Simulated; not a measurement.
# RbCd2S2, PBE: a self-consistent calculation at fixed positions

Program: an electronic-structure code (development build), plane waves with its own PAW datasets. The cell is a known structure type with other elements put in, then strained and with its atoms displaced. It was generated, and needn't be a real material.

## Input

Lengths are in Å, energies in eV and positions fractional. Keys for the starting density, mixing and convergence are left out.

```yaml
crystal:
  lattice:
    - [0.005329, 4.089171, 0.056215]
    - [4.211863, 0.005329, -0.062426]
    - [2.219157, 1.947689, -7.113864]
  atoms:
    - { symbol: Rb, position: [0.992097, 0.987318, 0.00361] }
    - { symbol: Cd, position: [0.746101, 0.228135, 0.49332] }
    - { symbol: Cd, position: [0.286828, 0.726496, 0.501345] }
    - { symbol: S, position: [0.343926, 0.350959, 0.269834] }
    - { symbol: S, position: [0.667124, 0.652339, 0.719376] }
kpoints:
  mp_grid: { grid: [5, 5, 3], shift: [0.0, 0.0, 0.0] }
magnetization:
  spin_polarized: false
scf:
  occupations: { method: fermi_dirac }
  lower_state_search: "off"
hamiltonian:
  pseudopotentials: { kind: paw }
  xc: pbe
basis:
  ecutwfc: 420
```

## Result

- Free energy: -21582.4267 eV per cell, -4316.4853 eV per atom (its zero depends on the PAW datasets)
- Energy extrapolated to zero smearing: -21582.3930 eV per cell
- Valence electrons: 61
- k-points at the start of the run: 38
- Spin: not polarised

Electrons near each atom are the smooth valence density's integral over a sphere (radii in Å: Rb 1.40, Cd 1.40, S 1.32). The spheres may overlap, only waves up to 11 Å⁻¹ are summed, and the values aren't ionic charges.

| Atom | Electrons |
|---|---|
| Rb 1 | 7.47 |
| Cd 2 | 18.88 |
| Cd 3 | 18.86 |
| S 4 | 5.33 |
| S 5 | 5.36 |

Long-wave Fourier components of the smooth valence density, as its integral over the cell times exp(-iG·r), in electrons:

| h k l | d, Å | Re | Im |
|---|---|---|---|
| 0 0 1 | 7.106 | -30.8 | -0.85 |
| 0 1 1 | 4.071 | -0.55 | 0.10 |
| 0 1 0 | 4.004 | 0.84 | 0.47 |
| 1 0 0 | 3.958 | -2.52 | 0.83 |
| 1 0 1 | 3.900 | 4.46 | -0.26 |
| 0 0 2 | 3.553 | 28.2 | 0.32 |
| 0 1 2 | 3.196 | 10.4 | 0.64 |
| 1 0 -1 | 3.139 | 12.5 | -0.39 |
| 0 1 -1 | 3.101 | 10.2 | 0.32 |
| 1 0 2 | 3.053 | 3.61 | 0.50 |
| 1 1 1 | 2.938 | -17.2 | -1.09 |
| 1 -1 0 | 2.928 | -16.3 | 6.14 |
| 1 -1 -1 | 2.748 | 26.9 | -6.48 |
| 1 1 2 | 2.716 | 28.5 | 2.10 |

This state isn't known to be the ground state.
